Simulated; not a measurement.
# B4Au2, PBE: a self-consistent calculation at fixed positions

Program: an electronic-structure code (development build), plane waves with its own PAW datasets. The cell is a slab in vacuum. It was generated, and needn't be a real material.

## Input

Lengths are in Å, energies in eV and positions fractional. Keys for the starting density, mixing and convergence are left out.

```yaml
crystal:
  lattice:
    - [3.206153, 0.0, 0.0]
    - [0.016941, 3.592691, 0.0]
    - [0.0, 0.0, 15.282886]
  atoms:
    - { symbol: B, position: [0.501926, 0.506502, 0.033845] }
    - { symbol: B, position: [0.961796, 0.420411, 0.226815] }
    - { symbol: B, position: [0.063089, 0.456245, 0.096761] }
    - { symbol: B, position: [0.462859, 0.415587, 0.277467] }
    - { symbol: Au, position: [0.592416, 0.945833, 0.153244] }
    - { symbol: Au, position: [0.040127, 0.770924, 0.334595] }
kpoints:
  mp_grid: { grid: [6, 5, 1], shift: [0.0, 0.0, 0.0] }
magnetization:
  spin_polarized: false
scf:
  occupations: { method: fermi_dirac }
  lower_state_search: "off"
hamiltonian:
  pseudopotentials: { kind: paw }
  xc: pbe
basis:
  ecutwfc: 420
```

## Result

- Free energy: -26915.0501 eV per cell, -4485.8417 eV per atom (its zero depends on the PAW datasets)
- Energy extrapolated to zero smearing: -26915.0099 eV per cell
- Valence electrons: 50
- k-points at the start of the run: 16
- Spin: not polarised

Electrons near each atom are the smooth valence density's integral over a sphere (radii in Å: B 1.15, Au 1.40). The spheres may overlap, only waves up to 11 Å⁻¹ are summed, and the values aren't ionic charges.

| Atom | Electrons |
|---|---|
| B 1 | 2.49 |
| B 2 | 3.12 |
| B 3 | 2.75 |
| B 4 | 3.00 |
| Au 5 | 17.88 |
| Au 6 | 17.96 |

Long-wave Fourier components of the smooth valence density, as its integral over the cell times exp(-iG·r), in electrons:

| h k l | d, Å | Re | Im |
|---|---|---|---|
| 0 0 1 | 15.283 | 6.34 | -39.3 |
| 0 0 2 | 7.641 | -16.2 | -4.54 |
| 0 0 3 | 5.094 | 1.89 | -3.83 |
| 0 0 4 | 3.821 | -15.1 | -5.48 |
| 0 1 0 | 3.593 | 7.98 | 15.6 |
| 0 1 1 | 3.497 | 16.4 | -11.8 |
| 0 1 -1 | 3.497 | -9.57 | 3.08 |
| 0 1 2 | 3.251 | -11.4 | -13.9 |
| 0 1 -2 | 3.251 | 3.03 | 1.54 |
| 1 0 0 | 3.206 | 1.62 | 3.13 |
| 1 0 1 | 3.138 | -8.91 | 2.81 |
| 1 0 -1 | 3.138 | -13.9 | 7.26 |
| 0 0 5 | 3.057 | -5.21 | 18.9 |
| 1 0 2 | 2.956 | 5.40 | 16.5 |

This state isn't known to be the ground state.
